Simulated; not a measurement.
# Pb2I2F2, a composed functional: a self-consistent calculation at fixed positions

Program: an electronic-structure code (development build), plane waves with its own PAW datasets. The cell matches entry 2200401 of the Crystallography Open Database, at 1.008 times its volume per atom.

## Input

Lengths are in Å, energies in eV and positions fractional. Keys for the starting density, mixing and convergence are left out.

```yaml
crystal:
  lattice:
    - [4.24881445, 0.0, 0.0]
    - [0.0, 4.24881445, 0.0]
    - [0.0, 0.0, 8.82370489]
  atoms:
    - { symbol: Pb, position: [0.25, 0.25, 0.16392] }
    - { symbol: Pb, position: [0.75, 0.75, 0.83608] }
    - { symbol: I, position: [0.25, 0.25, 0.66297] }
    - { symbol: I, position: [0.75, 0.75, 0.33703] }
    - { symbol: F, position: [0.75, 0.25, 0.0] }
    - { symbol: F, position: [0.25, 0.75, 0.0] }
kpoints:
  mp_grid: { grid: [3, 3, 1], shift: [0, 0, 0] }
magnetization:
  spin_polarized: false
scf:
  occupations: { method: cold, width: 0.0997 }
hamiltonian:
  pseudopotentials: { kind: paw }
  xc: { preset: r2scan0, exx: 0.171 }
basis:
  ecutwfc: 500
```

## Result

The hybrid ran on the mesh above. Its free energy and density were then corrected to a 4×4×2 mesh, by adding the change that an r2SCAN run showed between the two meshes.

- Free energy: -40517.4023 eV per cell, -6752.9004 eV per atom (its zero depends on the PAW datasets)
- Valence electrons: 76
- k-points at the start of the run: 3
- Spin: not polarised

Electrons near each atom are the smooth valence density's integral over a sphere (radii in Å: Pb 1.40, I 1.40, F 0.96). The spheres may overlap, only waves up to 11 Å⁻¹ are summed, and the values aren't ionic charges.

| Atom | Electrons |
|---|---|
| Pb 1 | 11.71 |
| Pb 2 | 11.71 |
| I 3 | 15.11 |
| I 4 | 15.11 |
| F 5 | 6.72 |
| F 6 | 6.72 |

Long-wave Fourier components of the smooth valence density, as its integral over the cell times exp(-iG·r), in electrons:

| h k l | d, Å | Re | Im |
|---|---|---|---|
| 0 0 1 | 8.824 | 10.2 | 0.00 |
| 0 0 2 | 4.412 | -8.80 | 0.00 |
| 0 1 1 | 3.828 | 5.17 | 0.00 |
| 0 1 -1 | 3.828 | -5.17 | 0.00 |
| 1 0 1 | 3.828 | 5.17 | 0.00 |
| 1 0 -1 | 3.828 | -5.17 | 0.00 |
| 0 1 2 | 3.060 | -31.6 | 0.00 |
| 0 1 -2 | 3.060 | 31.6 | 0.00 |
| 1 0 2 | 3.060 | -31.6 | 0.00 |
| 1 0 -2 | 3.060 | 31.6 | 0.00 |
| 1 1 0 | 3.004 | -24.0 | 0.00 |
| 1 -1 0 | 3.004 | 24.0 | 0.00 |
| 0 0 3 | 2.941 | 16.1 | 0.00 |
| 1 1 1 | 2.844 | 13.5 | 0.00 |

This state isn't known to be the ground state.
